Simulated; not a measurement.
# O8N2Rh2, a composed functional: a self-consistent calculation at fixed positions

Program: an electronic-structure code (development build), plane waves with its own PAW datasets. The cell is a known structure type with other elements put in, then strained and with its atoms displaced. It was generated, and needn't be a real material.

## Input

Lengths are in Å, energies in eV and positions fractional. Keys for the starting density, mixing and convergence are left out.

```yaml
crystal:
  lattice:
    - [4.395368, -0.0766, -0.06121]
    - [-0.093291, 5.535178, 0.025352]
    - [-0.064902, 0.022072, 4.896721]
  atoms:
    - { symbol: O, position: [0.236514, 0.372725, 0.413778] }
    - { symbol: O, position: [0.728913, 0.357269, 0.110003] }
    - { symbol: O, position: [0.762569, 0.632198, 0.607043] }
    - { symbol: O, position: [0.259161, 0.620586, 0.903173] }
    - { symbol: "N", position: [0.024056, 0.1984, 0.266959] }
    - { symbol: "N", position: [0.054365, 0.81072, 0.729338] }
    - { symbol: O, position: [0.219438, 0.107137, 0.917605] }
    - { symbol: O, position: [0.826982, 0.092379, 0.557206] }
    - { symbol: O, position: [0.756777, 0.869928, 0.048957] }
    - { symbol: O, position: [0.187926, 0.885885, 0.467931] }
    - { symbol: Rh, position: [0.496629, 0.687732, 0.247174] }
    - { symbol: Rh, position: [0.503052, 0.344711, 0.72695] }
kpoints:
  mp_grid: { grid: [4, 3, 4], shift: [0.5, 0.0, 0.5] }
magnetization:
  spin_polarized: false
scf:
  occupations: { method: methfessel_paxton, width: 0.0909 }
  lower_state_search: "off"
hamiltonian:
  pseudopotentials: { kind: paw }
  xc:
    exchange: { pbe: { weight: 1.0, kappa: 1.072, mu: 0.2274 } }
    correlation: pbesol
basis:
  ecutwfc: 420
```

## Result

- Free energy: -18148.7682 eV per cell, -1512.3973 eV per atom (its zero depends on the PAW datasets)
- Energy extrapolated to zero smearing: -18148.7681 eV per cell
- Valence electrons: 92
- k-points at the start of the run: 24
- Spin: not polarised

Electrons near each atom are the smooth valence density's integral over a sphere (radii in Å: O 0.95, N 1.02, Rh 1.40). The spheres may overlap, only waves up to 11 Å⁻¹ are summed, and the values aren't ionic charges.

| Atom | Electrons |
|---|---|
| O 1 | 5.71 |
| O 2 | 5.47 |
| O 3 | 5.56 |
| O 4 | 5.60 |
| N 5 | 4.53 |
| N 6 | 4.70 |
| O 7 | 5.38 |
| O 8 | 5.39 |
| O 9 | 5.49 |
| O 10 | 5.62 |
| Rh 11 | 16.53 |
| Rh 12 | 16.45 |

Long-wave Fourier components of the smooth valence density, as its integral over the cell times exp(-iG·r), in electrons:

| h k l | d, Å | Re | Im |
|---|---|---|---|
| 0 1 0 | 5.533 | -8.76 | 2.02 |
| 0 0 1 | 4.895 | -3.32 | 1.90 |
| 1 0 0 | 4.392 | -13.6 | -1.90 |
| 0 1 1 | 3.682 | 10.3 | 0.92 |
| 0 1 -1 | 3.651 | -10.4 | 2.43 |
| 1 -1 0 | 3.499 | 17.5 | 1.25 |
| 1 1 0 | 3.384 | 16.8 | -1.65 |
| 1 0 -1 | 3.314 | -5.09 | 0.01 |
| 1 0 1 | 3.226 | -1.45 | 1.91 |
| 1 -1 -1 | 2.883 | -25.3 | -0.31 |
| 1 -1 1 | 2.811 | 19.9 | 3.71 |
| 1 1 -1 | 2.804 | 18.4 | -3.81 |
| 0 2 0 | 2.766 | -13.0 | 2.73 |
| 1 1 1 | 2.764 | -21.9 | 1.17 |

This state isn't known to be the ground state.
